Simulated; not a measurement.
# S2B2Zr2, a composed functional: a self-consistent calculation at fixed positions

Program: an electronic-structure code (development build), plane waves with its own PAW datasets. The cell is a known structure type with other elements put in, at an estimated volume. It was generated, and needn't be a real material.

## Input

Lengths are in Å, energies in eV and positions fractional. Keys for the starting density, mixing and convergence are left out.

```yaml
crystal:
  lattice:
    - [3.302454, 0.0, 0.0]
    - [0.0, 3.302454, 0.0]
    - [0.0, 0.0, 7.506]
  atoms:
    - { symbol: S, position: [0.0, 0.5, 0.622] }
    - { symbol: S, position: [0.5, 0.0, 0.378] }
    - { symbol: B, position: [0.0, 0.0, 0.0] }
    - { symbol: B, position: [0.5, 0.5, 0.0] }
    - { symbol: Zr, position: [0.0, 0.5, 0.2725] }
    - { symbol: Zr, position: [0.5, 0.0, 0.7275] }
kpoints:
  mp_grid: { grid: [5, 5, 3], shift: [0.0, 0.0, 0.0] }
magnetization:
  spin_polarized: false
scf:
  occupations: { method: methfessel_paxton, width: 0.0298 }
  lower_state_search: "off"
hamiltonian:
  pseudopotentials: { kind: paw }
  xc:
    exchange: { pbe: { weight: 1.0, kappa: 1.169, mu: 0.1415 } }
    correlation: pbe
basis:
  ecutwfc: 420
```

## Result

- Free energy: -10354.6397 eV per cell, -1725.7733 eV per atom (its zero depends on the PAW datasets)
- Energy extrapolated to zero smearing: -10354.6396 eV per cell
- Valence electrons: 42
- k-points at the start of the run: 12
- Spin: not polarised

Electrons near each atom are the smooth valence density's integral over a sphere (radii in Å: S 1.32, B 1.15, Zr 1.40). The spheres may overlap, only waves up to 11 Å⁻¹ are summed, and the values aren't ionic charges.

| Atom | Electrons |
|---|---|
| S 1 | 5.77 |
| S 2 | 5.77 |
| B 3 | 2.42 |
| B 4 | 2.42 |
| Zr 5 | 10.43 |
| Zr 6 | 10.43 |

Long-wave Fourier components of the smooth valence density, as its integral over the cell times exp(-iG·r), in electrons:

| h k l | d, Å | Re | Im |
|---|---|---|---|
| 0 0 1 | 7.506 | -5.18 | 0.00 |
| 0 0 2 | 3.753 | -10.5 | 0.00 |
| 0 1 1 | 3.023 | 0.00 | 8.14 |
| 0 1 -1 | 3.023 | 0.00 | -8.14 |
| 1 0 1 | 3.023 | 0.00 | -8.14 |
| 1 0 -1 | 3.023 | 0.00 | 8.14 |
| 0 0 3 | 2.502 | 7.86 | 0.00 |
| 0 1 2 | 2.479 | 0.00 | 0.91 |
| 0 1 -2 | 2.479 | 0.00 | -0.91 |
| 1 0 2 | 2.479 | 0.00 | -0.91 |
| 1 0 -2 | 2.479 | 0.00 | 0.91 |
| 1 1 0 | 2.335 | -9.82 | 0.00 |
| 1 -1 0 | 2.335 | -9.82 | 0.00 |
| 1 1 1 | 2.230 | 4.25 | 0.00 |

This state isn't known to be the ground state.
